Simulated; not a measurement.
# Zn4Pd2O8, PBE: a self-consistent calculation at fixed positions

Program: an electronic-structure code (development build), plane waves with its own PAW datasets. The cell is a slab in vacuum. It was generated, and needn't be a real material.

## Input

Lengths are in Å, energies in eV and positions fractional. Keys for the starting density, mixing and convergence are left out.

```yaml
crystal:
  lattice:
    - [6.143939, 0.0, 0.0]
    - [3.104601, 5.367658, 0.0]
    - [0.0, 0.0, 17.35212]
  atoms:
    - { symbol: Zn, position: [0.523422, 0.527827, 0.034978] }
    - { symbol: Zn, position: [0.539139, 0.046325, 0.041302] }
    - { symbol: Zn, position: [0.014544, 0.57787, 0.041443] }
    - { symbol: Zn, position: [0.707941, 0.691864, 0.17251] }
    - { symbol: Pd, position: [0.042739, 0.022327, 0.135179] }
    - { symbol: Pd, position: [0.356366, 0.373989, 0.215464] }
    - { symbol: O, position: [0.538515, 0.561427, 0.251582] }
    - { symbol: O, position: [0.846159, 0.388962, 0.105189] }
    - { symbol: O, position: [0.039924, 0.536893, 0.24851] }
    - { symbol: O, position: [0.052634, 0.060366, 0.260861] }
    - { symbol: O, position: [0.543542, 0.050379, 0.252231] }
    - { symbol: O, position: [0.865028, 0.874787, 0.107638] }
    - { symbol: O, position: [0.38927, 0.37289, 0.107984] }
    - { symbol: O, position: [0.375899, 0.876166, 0.109113] }
kpoints:
  mp_grid: { grid: [4, 4, 1], shift: [0.0, 0.5, 0.0] }
magnetization:
  spin_polarized: false
scf:
  occupations: { method: fermi_dirac }
  lower_state_search: "off"
hamiltonian:
  pseudopotentials: { kind: paw }
  xc: pbe
basis:
  ecutwfc: 420
```

## Result

- Free energy: -31739.7027 eV per cell, -2267.1216 eV per atom (its zero depends on the PAW datasets)
- Energy extrapolated to zero smearing: -31739.4879 eV per cell
- Valence electrons: 132
- k-points at the start of the run: 8
- Spin: not polarised

Electrons near each atom are the smooth valence density's integral over a sphere (radii in Å: Zn 1.40, Pd 1.40, O 0.95). The spheres may overlap, only waves up to 11 Å⁻¹ are summed, and the values aren't ionic charges.

| Atom | Electrons |
|---|---|
| Zn 1 | 11.18 |
| Zn 2 | 11.17 |
| Zn 3 | 11.16 |
| Zn 4 | 11.41 |
| Pd 5 | 17.82 |
| Pd 6 | 17.98 |
| O 7 | 5.36 |
| O 8 | 5.60 |
| O 9 | 5.52 |
| O 10 | 5.20 |
| O 11 | 5.43 |
| O 12 | 5.74 |
| O 13 | 5.66 |
| O 14 | 5.66 |

Long-wave Fourier components of the smooth valence density, as its integral over the cell times exp(-iG·r), in electrons:

| h k l | d, Å | Re | Im |
|---|---|---|---|
| 0 0 1 | 17.352 | 73.2 | -88.5 |
| 0 0 2 | 8.676 | -12.1 | -70.8 |
| 0 0 3 | 5.784 | -17.7 | -14.7 |
| 0 1 0 | 5.368 | -9.13 | 0.31 |
| 1 1 0 | 5.346 | -4.22 | 9.34 |
| 1 0 0 | 5.318 | -8.92 | -1.91 |
| 0 1 1 | 5.128 | -6.80 | 9.17 |
| 0 1 -1 | 5.128 | -1.21 | 0.09 |
| 1 1 1 | 5.109 | 3.11 | 5.54 |
| 1 1 -1 | 5.109 | -7.91 | 2.48 |
| 1 0 1 | 5.085 | -9.14 | 7.24 |
| 1 0 -1 | 5.085 | 0.05 | -0.17 |
| 0 1 2 | 4.565 | 4.55 | 5.55 |
| 0 1 -2 | 4.565 | -2.60 | 9.86 |

This state isn't known to be the ground state.
